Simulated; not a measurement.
# Cl8K2RuHg2, a composed functional: a self-consistent calculation at fixed positions

Program: an electronic-structure code (development build), plane waves with its own PAW datasets. The cell is a known structure type with other elements put in, at an estimated volume. It was generated, and needn't be a real material.

## Input

Lengths are in Å, energies in eV and positions fractional. Keys for the starting density, mixing and convergence are left out.

```yaml
crystal:
  lattice:
    - [5.788098, 3.428625, 0.0]
    - [5.788098, -3.428625, 0.0]
    - [3.288371, 0.0, -9.379613]
  atoms:
    - { symbol: Cl, position: [0.9177, 0.9177, 0.695] }
    - { symbol: Cl, position: [0.0823, 0.0823, 0.305] }
    - { symbol: K, position: [0.3982, 0.3982, 0.8356] }
    - { symbol: K, position: [0.6018, 0.6018, 0.1644] }
    - { symbol: Ru, position: [0.0, 0.0, 0.0] }
    - { symbol: Cl, position: [0.3494, 0.3494, 0.494] }
    - { symbol: Cl, position: [0.6506, 0.6506, 0.506] }
    - { symbol: Hg, position: [0.134, 0.134, 0.5993] }
    - { symbol: Hg, position: [0.866, 0.866, 0.4007] }
    - { symbol: Cl, position: [0.8965, 0.3759, 0.8711] }
    - { symbol: Cl, position: [0.6241, 0.1035, 0.1289] }
    - { symbol: Cl, position: [0.1035, 0.6241, 0.1289] }
    - { symbol: Cl, position: [0.3759, 0.8965, 0.8711] }
kpoints:
  mp_grid: { grid: [3, 3, 2], shift: [0.0, 0.0, 0.5] }
magnetization:
  spin_polarized: false
scf:
  occupations: { method: fermi_dirac, width: 0.0142 }
  lower_state_search: "off"
hamiltonian:
  pseudopotentials: { kind: paw }
  xc: { exchange: { rpbe: 0.71, slater: 0.29 }, correlation: vwn5 }
basis:
  ecutwfc: 420
```

## Result

- Free energy: -45277.6283 eV per cell, -3482.8945 eV per atom (its zero depends on the PAW datasets)
- Energy extrapolated to zero smearing: -45277.6062 eV per cell
- Valence electrons: 130
- k-points at the start of the run: 6
- Spin: not polarised

Electrons near each atom are the smooth valence density's integral over a sphere (radii in Å: Cl 1.28, K 1.40, Ru 1.40, Hg 1.40). The spheres may overlap, only waves up to 11 Å⁻¹ are summed, and the values aren't ionic charges.

| Atom | Electrons |
|---|---|
| Cl 1 | 6.20 |
| Cl 2 | 6.20 |
| K 3 | 7.79 |
| K 4 | 7.79 |
| Ru 5 | 15.02 |
| Cl 6 | 6.21 |
| Cl 7 | 6.21 |
| Hg 8 | 18.51 |
| Hg 9 | 18.51 |
| Cl 10 | 6.27 |
| Cl 11 | 6.27 |
| Cl 12 | 6.27 |
| Cl 13 | 6.27 |

Long-wave Fourier components of the smooth valence density, as its integral over the cell times exp(-iG·r), in electrons:

| h k l | d, Å | Re | Im |
|---|---|---|---|
| 0 0 1 | 9.380 | -6.45 | 0.00 |
| 0 1 0 | 5.808 | 29.3 | 0.00 |
| 1 0 0 | 5.808 | 29.3 | 0.00 |
| 1 1 1 | 5.593 | 33.9 | 0.00 |
| 1 1 0 | 5.462 | 12.7 | 0.00 |
| 0 1 1 | 5.380 | 10.4 | 0.00 |
| 1 0 1 | 5.380 | 10.4 | 0.00 |
| 0 0 2 | 4.690 | 18.0 | 0.00 |
| 0 1 -1 | 4.590 | -22.8 | 0.00 |
| 1 0 -1 | 4.590 | -22.8 | 0.00 |
| 1 1 2 | 4.338 | -12.9 | 0.00 |
| 1 1 -1 | 4.160 | 2.28 | 0.00 |
| 0 1 2 | 4.010 | 0.67 | 0.00 |
| 1 0 2 | 4.010 | 0.67 | 0.00 |

This state isn't known to be the ground state.
